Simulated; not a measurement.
# CB, r2SCAN: a self-consistent calculation at fixed positions

Program: an electronic-structure code (development build), plane waves with its own PAW datasets. The cell is a known structure type with other elements put in, at an estimated volume. It was generated, and needn't be a real material.

## Input

Lengths are in Å, energies in eV and positions fractional. Keys for the starting density, mixing and convergence are left out.

```yaml
crystal:
  lattice:
    - [2.353399, 0.0, 0.0]
    - [0.0, 2.353399, 0.0]
    - [0.0, 0.0, 2.353399]
  atoms:
    - { symbol: C, position: [0.0, 0.0, 0.0] }
    - { symbol: B, position: [0.5, 0.5, 0.5] }
kpoints:
  mp_grid: { grid: [8, 8, 8], shift: [0.5, 0.5, 0.5] }
magnetization:
  spin_polarized: false
scf:
  occupations: { method: fermi_dirac }
  lower_state_search: "off"
hamiltonian:
  pseudopotentials: { kind: paw }
  xc: r2scan
basis:
  ecutwfc: 500
```

## Result

- Free energy: -401.9649 eV per cell, -200.9825 eV per atom (its zero depends on the PAW datasets)
- Energy extrapolated to zero smearing: -401.9520 eV per cell
- Valence electrons: 7
- k-points at the start of the run: 20
- Spin: not polarised

Electrons near each atom are the smooth valence density's integral over a sphere (radii in Å: C 1.06, B 1.15). The spheres may overlap, only waves up to 11 Å⁻¹ are summed, and the values aren't ionic charges.

| Atom | Electrons |
|---|---|
| C 1 | 3.70 |
| B 2 | 2.80 |

Long-wave Fourier components of the smooth valence density, as its integral over the cell times exp(-iG·r), in electrons:

| h k l | d, Å | Re | Im |
|---|---|---|---|
| 0 0 1 | 2.353 | 0.89 | 0.00 |
| 0 1 0 | 2.353 | 0.89 | 0.00 |
| 1 0 0 | 2.353 | 0.89 | 0.00 |
| 0 1 1 | 1.664 | 0.76 | 0.00 |
| 0 1 -1 | 1.664 | 0.76 | 0.00 |
| 1 0 1 | 1.664 | 0.76 | 0.00 |
| 1 0 -1 | 1.664 | 0.76 | 0.00 |
| 1 1 0 | 1.664 | 0.76 | 0.00 |
| 1 -1 0 | 1.664 | 0.76 | 0.00 |
| 1 1 1 | 1.359 | 0.29 | 0.00 |
| 1 1 -1 | 1.359 | 0.29 | 0.00 |
| 1 -1 1 | 1.359 | 0.29 | 0.00 |
| 1 -1 -1 | 1.359 | 0.29 | 0.00 |
| 0 1 2 | 1.052 | 0.06 | 0.00 |

This state isn't known to be the ground state.
